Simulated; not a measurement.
# O2KNi2, r2SCAN with spin-orbit coupling: a self-consistent calculation at fixed positions

Program: an electronic-structure code (development build), plane waves with its own PAW datasets. The cell is a known structure type with other elements put in, then strained and with its atoms displaced. It was generated, and needn't be a real material.

## Input

Lengths are in Å, energies in eV and positions fractional. Keys for the starting density, mixing and convergence are left out.

```yaml
crystal:
  lattice:
    - [-0.01321, 3.389823, -0.009607]
    - [3.481837, -0.01321, 0.118996]
    - [1.529438, 1.704847, -5.788763]
  atoms:
    - { symbol: O, position: [0.352548, 0.427984, 0.295614] }
    - { symbol: O, position: [0.63538, 0.614619, 0.705323] }
    - { symbol: K, position: [0.03663, 0.027779, 0.006454] }
    - { symbol: Ni, position: [0.731622, 0.222963, 0.512161], spin: 2, spin_axis: [0.24568, 0.27385, -0.92986] }
    - { symbol: Ni, position: [0.265081, 0.744185, 0.495755], spin: 2, spin_axis: [0.24568, 0.27385, -0.92986] }
kpoints:
  mp_grid: { grid: [6, 5, 3], shift: [0.0, 0.5, 0.5] }
magnetization:
  noncollinear: true
  spin_orbit: true
scf:
  occupations: { method: fermi_dirac }
hamiltonian:
  pseudopotentials: { kind: paw_fr }
  xc: r2scan
basis:
  ecutwfc: 500
```

## Result

- Free energy: -14364.9888 eV per cell, -2872.9978 eV per atom (its zero depends on the PAW datasets)
- Energy extrapolated to zero smearing: -14364.9609 eV per cell
- Valence electrons: 57
- k-points at the start of the run: 90
- Spin: spinor wavefunctions
- Total spin moment of the cell: about (0.7, 0.8, -2.8) μB

Electrons near each atom are the smooth valence density's integral over a sphere (radii in Å: O 0.95, K 1.40, Ni 1.38). The spheres may overlap, only waves up to 11 Å⁻¹ are summed, and the values aren't ionic charges. The spin moments are the program's own, under a smooth weight round each atom that overlaps its neighbours', so an atom can show some of a neighbour's spin and they needn't add up to the total.

| Atom | Electrons | Spin moment (x, y, z), μB |
|---|---|---|
| O 1 | 5.65 | 0.09, 0.10, -0.35 |
| O 2 | 5.62 | 0.09, 0.10, -0.34 |
| K 3 | 7.85 | 0.00, 0.00, 0.01 |
| Ni 4 | 17.75 | 0.31, 0.35, -1.18 |
| Ni 5 | 18.09 | 0.32, 0.35, -1.19 |

Long-wave Fourier components of the smooth valence density, as its integral over the cell times exp(-iG·r), in electrons:

| h k l | d, Å | Re | Im |
|---|---|---|---|
| 0 0 1 | 5.833 | -28.6 | 0.51 |
| 0 1 0 | 3.396 | -0.56 | 0.27 |
| 0 1 1 | 3.269 | 2.00 | -0.79 |
| 1 0 1 | 3.260 | 1.34 | -1.64 |
| 1 0 0 | 3.251 | -3.70 | -1.51 |
| 0 0 2 | 2.917 | 24.0 | -1.67 |
| 0 1 -1 | 2.685 | 7.62 | -1.74 |
| 1 0 2 | 2.562 | 11.5 | -1.09 |
| 1 0 -1 | 2.549 | 15.3 | -0.39 |
| 0 1 2 | 2.507 | 10.8 | -2.14 |
| 1 -1 0 | 2.436 | -12.9 | 3.30 |
| 1 1 1 | 2.418 | -13.2 | -4.51 |
| 1 -1 1 | 2.291 | 27.0 | -3.07 |
| 1 1 0 | 2.269 | 26.6 | 1.07 |

This state isn't known to be the ground state.
